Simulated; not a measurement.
# I3RbCa, r2SCAN: a self-consistent calculation at fixed positions

Program: an electronic-structure code (development build), plane waves with its own PAW datasets. The cell is a known structure type with other elements put in, at an estimated volume. It was generated, and needn't be a real material.

## Input

Lengths are in Å, energies in eV and positions fractional. Keys for the starting density, mixing and convergence are left out.

```yaml
crystal:
  lattice:
    - [5.506274, 0.0, 0.0]
    - [0.0, 5.506274, 0.0]
    - [0.0, 0.0, 5.506274]
  atoms:
    - { symbol: I, position: [0.0, 0.5, 0.5] }
    - { symbol: I, position: [0.5, 0.0, 0.5] }
    - { symbol: I, position: [0.5, 0.5, 0.0] }
    - { symbol: Rb, position: [0.0, 0.0, 0.0] }
    - { symbol: Ca, position: [0.5, 0.5, 0.5] }
kpoints:
  mp_grid: { grid: [3, 3, 3], shift: [0.0, 0.0, 0.0] }
magnetization:
  spin_polarized: false
scf:
  occupations: { method: fermi_dirac }
  lower_state_search: "off"
hamiltonian:
  pseudopotentials: { kind: paw }
  xc: r2scan
basis:
  ecutwfc: 500
```

## Result

- Free energy: -27690.7715 eV per cell, -5538.1543 eV per atom (its zero depends on the PAW datasets)
- Energy extrapolated to zero smearing: -27690.7715 eV per cell
- Valence electrons: 70
- k-points at the start of the run: 4
- Spin: not polarised

Electrons near each atom are the smooth valence density's integral over a sphere (radii in Å: I 1.40, Rb 1.40, Ca 1.40). The spheres may overlap, only waves up to 11 Å⁻¹ are summed, and the values aren't ionic charges.

| Atom | Electrons |
|---|---|
| I 1 | 15.29 |
| I 2 | 15.29 |
| I 3 | 15.29 |
| Rb 4 | 7.44 |
| Ca 5 | 8.86 |

Long-wave Fourier components of the smooth valence density, as its integral over the cell times exp(-iG·r), in electrons:

| h k l | d, Å | Re | Im |
|---|---|---|---|
| 0 0 1 | 5.506 | -15.6 | 0.00 |
| 0 1 0 | 5.506 | -15.6 | 0.00 |
| 1 0 0 | 5.506 | -15.6 | 0.00 |
| 0 1 1 | 3.893 | -0.11 | 0.00 |
| 0 1 -1 | 3.893 | -0.11 | 0.00 |
| 1 0 1 | 3.893 | -0.11 | 0.00 |
| 1 0 -1 | 3.893 | -0.11 | 0.00 |
| 1 1 0 | 3.893 | -0.11 | 0.00 |
| 1 -1 0 | 3.893 | -0.11 | 0.00 |
| 1 1 1 | 3.179 | 30.5 | 0.00 |
| 1 1 -1 | 3.179 | 30.5 | 0.00 |
| 1 -1 1 | 3.179 | 30.5 | 0.00 |
| 1 -1 -1 | 3.179 | 30.5 | 0.00 |
| 0 0 2 | 2.753 | 37.1 | 0.00 |

This state isn't known to be the ground state.
